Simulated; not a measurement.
# Si4La2, PBE: a self-consistent calculation at fixed positions

Program: an electronic-structure code (development build), plane waves with its own PAW datasets. The cell is strained, with displaced atoms. It was generated, and needn't be a real material.

## Input

Lengths are in Å, energies in eV and positions fractional. Keys for the starting density, mixing and convergence are left out.

```yaml
crystal:
  lattice:
    - [-0.006598, 4.316754, 0.099076]
    - [4.220606, -0.006598, -0.063529]
    - [2.209028, 1.995968, -6.728582]
  atoms:
    - { symbol: Si, position: [0.45743, 0.363092, 0.194676] }
    - { symbol: Si, position: [0.097134, 0.677098, 0.676316] }
    - { symbol: Si, position: [0.24586, 0.886968, 0.347639] }
    - { symbol: Si, position: [0.586558, 0.490527, 0.844219] }
    - { symbol: La, position: [0.023217, 0.051388, 0.999284] }
    - { symbol: La, position: [0.698528, 0.190314, 0.514044] }
kpoints:
  mp_grid: { grid: [4, 5, 3], shift: [0.0, 0.5, 0.5] }
magnetization:
  spin_polarized: false
scf:
  occupations: { method: fermi_dirac }
  lower_state_search: "off"
hamiltonian:
  pseudopotentials: { kind: paw }
  xc: pbe
basis:
  ecutwfc: 420
```

## Result

- Free energy: -15044.7693 eV per cell, -2507.4616 eV per atom (its zero depends on the PAW datasets)
- Energy extrapolated to zero smearing: -15044.7133 eV per cell
- Valence electrons: 38
- k-points at the start of the run: 31
- Spin: not polarised

Electrons near each atom are the smooth valence density's integral over a sphere (radii in Å: Si 1.40, La 1.40). The spheres may overlap, only waves up to 11 Å⁻¹ are summed, and the values aren't ionic charges.

| Atom | Electrons |
|---|---|
| Si 1 | 3.77 |
| Si 2 | 3.72 |
| Si 3 | 3.87 |
| Si 4 | 3.65 |
| La 5 | 8.40 |
| La 6 | 8.41 |

Long-wave Fourier components of the smooth valence density, as its integral over the cell times exp(-iG·r), in electrons:

| h k l | d, Å | Re | Im |
|---|---|---|---|
| 0 0 1 | 6.739 | -0.37 | 0.70 |
| 1 0 0 | 4.165 | 2.17 | 2.27 |
| 0 1 1 | 4.061 | 0.05 | -0.82 |
| 1 0 1 | 4.054 | 3.04 | -2.83 |
| 0 1 0 | 3.992 | 5.34 | -6.16 |
| 0 0 2 | 3.369 | 6.40 | -0.13 |
| 1 0 -1 | 3.186 | 5.91 | -4.61 |
| 0 1 2 | 3.123 | 5.63 | -4.96 |
| 1 0 2 | 3.042 | 3.87 | 3.26 |
| 0 1 -1 | 3.030 | 1.90 | 2.48 |
| 1 -1 0 | 3.019 | 0.10 | -1.89 |
| 1 1 1 | 3.013 | 0.20 | -4.22 |
| 1 -1 -1 | 2.812 | 8.63 | 1.21 |
| 1 1 0 | 2.762 | 7.41 | 1.25 |

This state isn't known to be the ground state.
